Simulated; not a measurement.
# Cr2Cl4, r2SCAN: a self-consistent calculation at fixed positions

Program: an electronic-structure code (development build), plane waves with its own PAW datasets. The cell is a known structure type with other elements put in, at an estimated volume. It was generated, and needn't be a real material.

## Input

Lengths are in Å, energies in eV and positions fractional. Keys for the starting density, mixing and convergence are left out.

```yaml
crystal:
  lattice:
    - [3.033832, 3.033832, 6.067664]
    - [6.067664, 3.033832, 3.033832]
    - [3.033832, 6.067664, 3.033832]
  atoms:
    - { symbol: Cr, position: [0.0, 0.0, 0.0], spin: 3.0 }
    - { symbol: Cr, position: [0.5, 0.5, 0.5], spin: 3.0 }
    - { symbol: Cl, position: [0.125, 0.125, 0.125] }
    - { symbol: Cl, position: [0.625, 0.625, 0.625] }
    - { symbol: Cl, position: [0.375, 0.375, 0.375] }
    - { symbol: Cl, position: [0.875, 0.875, 0.875] }
kpoints:
  mp_grid: { grid: [5, 5, 5], shift: [0.0, 0.0, 0.0] }
magnetization:
  spin_polarized: true
scf:
  occupations: { method: tetrahedron }
hamiltonian:
  pseudopotentials: { kind: paw }
  xc: r2scan
basis:
  ecutwfc: 500
```

## Result

- Free energy: -11104.9375 eV per cell, -1850.8229 eV per atom (its zero depends on the PAW datasets)
- Valence electrons: 56
- k-points at the start of the run: 63 (the crystal's symmetry wasn't imposed)
- Spin: collinear
- Total spin moment of the cell: about 8.0 μB

Electrons near each atom are the smooth valence density's integral over a sphere (radii in Å: Cr 1.40, Cl 1.28). The spheres may overlap, only waves up to 11 Å⁻¹ are summed, and the values aren't ionic charges. The spin moments are the program's own, from other spheres that don't overlap.

| Atom | Electrons | Spin moment, μB |
|---|---|---|
| Cr 1 | 12.83 | 3.65 |
| Cr 2 | 12.83 | 3.65 |
| Cl 3 | 6.33 | -0.01 |
| Cl 4 | 6.33 | -0.01 |
| Cl 5 | 6.33 | -0.01 |
| Cl 6 | 6.33 | -0.01 |

Long-wave Fourier components of the smooth valence density, as the integral over the cell of the density times exp(-iG·r), in electrons:

| h k l | d, Å | Re | Im |
|---|---|---|---|
| 1 0 1 | 3.503 | 20.4 | 0.00 |
| 2 2 2 | 3.503 | 20.4 | 0.00 |
| 0 1 1 | 3.503 | 20.4 | 0.00 |
| 1 1 0 | 3.503 | 20.4 | 0.00 |
| 1 2 1 | 3.034 | 4.47 | 0.00 |
| 1 1 2 | 3.034 | 4.48 | 0.00 |
| 2 1 1 | 3.034 | 4.48 | 0.00 |
| 0 1 -1 | 2.145 | 21.6 | 0.00 |
| 1 -1 0 | 2.145 | 21.6 | 0.00 |
| 2 3 3 | 2.145 | 21.4 | 0.00 |
| 1 0 -1 | 2.145 | 21.5 | 0.00 |
| 3 2 3 | 2.145 | 21.6 | 0.00 |
| 3 3 2 | 2.145 | 21.4 | 0.00 |
| 0 2 0 | 1.829 | 12.2 | 0.00 |

This state isn't known to be the ground state.
